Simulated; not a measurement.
# F5CrCs2, r2SCAN: a self-consistent calculation at fixed positions

Program: an electronic-structure code (development build), plane waves with its own PAW datasets. The cell is a crystal's, with a point defect. It was generated, and needn't be a real material.

## Input

Lengths are in Å, energies in eV and positions fractional. Keys for the starting density, mixing and convergence are left out.

```yaml
crystal:
  lattice:
    - [0.056522, 4.524288, 4.470467]
    - [4.66248, -0.073564, 4.600554]
    - [4.583248, 4.575143, 0.005667]
  atoms:
    - { symbol: F, position: [0.80007, 0.191695, 0.191206] }
    - { symbol: F, position: [0.16922, 0.818483, 0.198823] }
    - { symbol: F, position: [0.167867, 0.810662, 0.825687] }
    - { symbol: F, position: [0.808582, 0.195323, 0.806691] }
    - { symbol: F, position: [0.822644, 0.80931, 0.201067] }
    - { symbol: Cr, position: [0.980894, 0.009275, 0.006928] }
    - { symbol: Cs, position: [0.218269, 0.249271, 0.237215] }
    - { symbol: Cs, position: [0.736832, 0.751078, 0.749067] }
kpoints:
  mp_grid: { grid: [4, 4, 4], shift: [0.0, 0.0, 0.5] }
magnetization:
  spin_polarized: false
scf:
  occupations: { method: methfessel_paxton, width: 0.0551 }
  lower_state_search: "off"
hamiltonian:
  pseudopotentials: { kind: paw }
  xc: r2scan
basis:
  ecutwfc: 500
```

## Result

- Free energy: -18807.7849 eV per cell, -2350.9731 eV per atom (its zero depends on the PAW datasets)
- Energy extrapolated to zero smearing: -18807.7817 eV per cell
- Valence electrons: 67
- k-points at the start of the run: 32
- Spin: not polarised

Electrons near each atom are the smooth valence density's integral over a sphere (radii in Å: F 0.96, Cr 1.40, Cs 1.40). The spheres may overlap, only waves up to 11 Å⁻¹ are summed, and the values aren't ionic charges.

| Atom | Electrons |
|---|---|
| F 1 | 6.83 |
| F 2 | 6.81 |
| F 3 | 6.80 |
| F 4 | 6.81 |
| F 5 | 6.87 |
| Cr 6 | 17.01 |
| Cs 7 | 6.67 |
| Cs 8 | 6.67 |

Long-wave Fourier components of the smooth valence density, as the integral over the cell of the density times exp(-iG·r), in electrons:

| h k l | d, Å | Re | Im |
|---|---|---|---|
| 0 1 0 | 5.387 | 24.2 | 5.36 |
| 1 1 1 | 5.273 | 23.8 | 5.97 |
| 0 0 1 | 5.264 | 24.0 | -7.21 |
| 1 0 0 | 5.186 | 26.0 | 8.26 |
| 0 1 1 | 4.593 | 10.8 | -2.23 |
| 1 0 1 | 4.585 | 10.7 | -2.00 |
| 1 1 0 | 4.530 | 22.0 | 5.42 |
| 1 2 1 | 3.274 | 16.1 | 4.68 |
| 0 1 -1 | 3.267 | 15.1 | 3.88 |
| 1 -1 0 | 3.252 | 6.28 | 0.36 |
| 1 1 2 | 3.238 | 5.34 | 0.19 |
| 2 1 1 | 3.180 | 16.1 | 9.12 |
| 1 0 -1 | 3.179 | 15.7 | 5.93 |
| 0 2 1 | 2.799 | 5.50 | 3.61 |

This state isn't known to be the ground state. Spin polarisation was switched off, and a magnetic state may lie much lower.
